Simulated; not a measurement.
# Si3SbS3Li2As2Se4, a composed functional: a self-consistent calculation at fixed positions

Program: an electronic-structure code (development build), plane waves with its own PAW datasets. The cell is a stack of two films. It was generated, and needn't be a real material.

## Input

Lengths are in Å, energies in eV and positions fractional. Keys for the starting density, mixing and convergence are left out.

```yaml
crystal:
  lattice:
    - [5.625297, -0.011051, -0.034809]
    - [-0.911838, 5.518792, -0.00482]
    - [-0.069889, -0.021295, 11.239714]
  atoms:
    - { symbol: Si, position: [0.545685, 0.918102, 0.1558] }
    - { symbol: Si, position: [0.016497, 0.776804, 0.32416] }
    - { symbol: Si, position: [0.403004, 0.388878, 0.323251] }
    - { symbol: Sb, position: [0.057955, 0.427066, 0.085432] }
    - { symbol: S, position: [0.811758, 0.187581, 0.355781] }
    - { symbol: S, position: [0.68948, 0.425776, 0.077606] }
    - { symbol: S, position: [0.046702, 0.062808, 0.080713] }
    - { symbol: Li, position: [0.959156, 0.970264, 0.587695] }
    - { symbol: Li, position: [0.501659, 0.855198, 0.810792] }
    - { symbol: As, position: [0.491708, 0.376399, 0.547793] }
    - { symbol: As, position: [0.980138, 0.447266, 0.857588] }
    - { symbol: Se, position: [0.956387, 0.413288, 0.564625] }
    - { symbol: Se, position: [0.496597, 0.410751, 0.829683] }
    - { symbol: Se, position: [0.506854, 0.953401, 0.571283] }
    - { symbol: Se, position: [0.955701, 0.877058, 0.823496] }
kpoints:
  mp_grid: { grid: [3, 3, 2], shift: [0.5, 0.0, 0.0] }
magnetization:
  spin_polarized: false
scf:
  occupations: { method: fermi_dirac }
  lower_state_search: "off"
hamiltonian:
  pseudopotentials: { kind: paw }
  xc: { exchange: { rpbe: 0.59, rpw86: 0.41 }, correlation: vwn5 }
basis:
  ecutwfc: 420
```

## Result

- Free energy: -43651.3196 eV per cell, -2910.0880 eV per atom (its zero depends on the PAW datasets)
- Energy extrapolated to zero smearing: -43651.1894 eV per cell
- Valence electrons: 145
- k-points at the start of the run: 10
- Spin: not polarised

Electrons near each atom are the smooth valence density's integral over a sphere (radii in Å: Si 1.40, Sb 1.40, S 1.32, Li 1.40, As 1.40, Se 1.40). The spheres may overlap, only waves up to 11 Å⁻¹ are summed, and the values aren't ionic charges.

| Atom | Electrons |
|---|---|
| Si 1 | 2.58 |
| Si 2 | 2.62 |
| Si 3 | 2.79 |
| Sb 4 | 13.90 |
| S 5 | 5.15 |
| S 6 | 5.60 |
| S 7 | 5.67 |
| Li 8 | 2.65 |
| Li 9 | 2.62 |
| As 10 | 13.93 |
| As 11 | 13.89 |
| Se 12 | 14.93 |
| Se 13 | 14.90 |
| Se 14 | 15.05 |
| Se 15 | 15.01 |

Long-wave Fourier components of the smooth valence density, as its integral over the cell times exp(-iG·r), in electrons:

| h k l | d, Å | Re | Im |
|---|---|---|---|
| 0 0 1 | 11.239 | -2.48 | 33.4 |
| 0 0 2 | 5.620 | 15.4 | -5.78 |
| 1 0 0 | 5.548 | 12.8 | 11.5 |
| 0 1 0 | 5.517 | -26.5 | -23.4 |
| 1 0 -1 | 5.000 | 30.8 | -1.15 |
| 0 1 -1 | 4.960 | -7.66 | 11.0 |
| 1 0 1 | 4.950 | 21.3 | -6.56 |
| 0 1 1 | 4.945 | -14.2 | -1.24 |
| 1 -1 0 | 4.281 | -10.1 | -2.00 |
| 1 -1 -1 | 4.010 | 0.84 | -6.41 |
| 1 -1 1 | 3.991 | 22.2 | 7.00 |
| 1 0 -2 | 3.974 | 0.65 | -7.64 |
| 0 1 -2 | 3.944 | -0.80 | -11.6 |
| 0 1 2 | 3.929 | -16.9 | -17.6 |

This state isn't known to be the ground state.
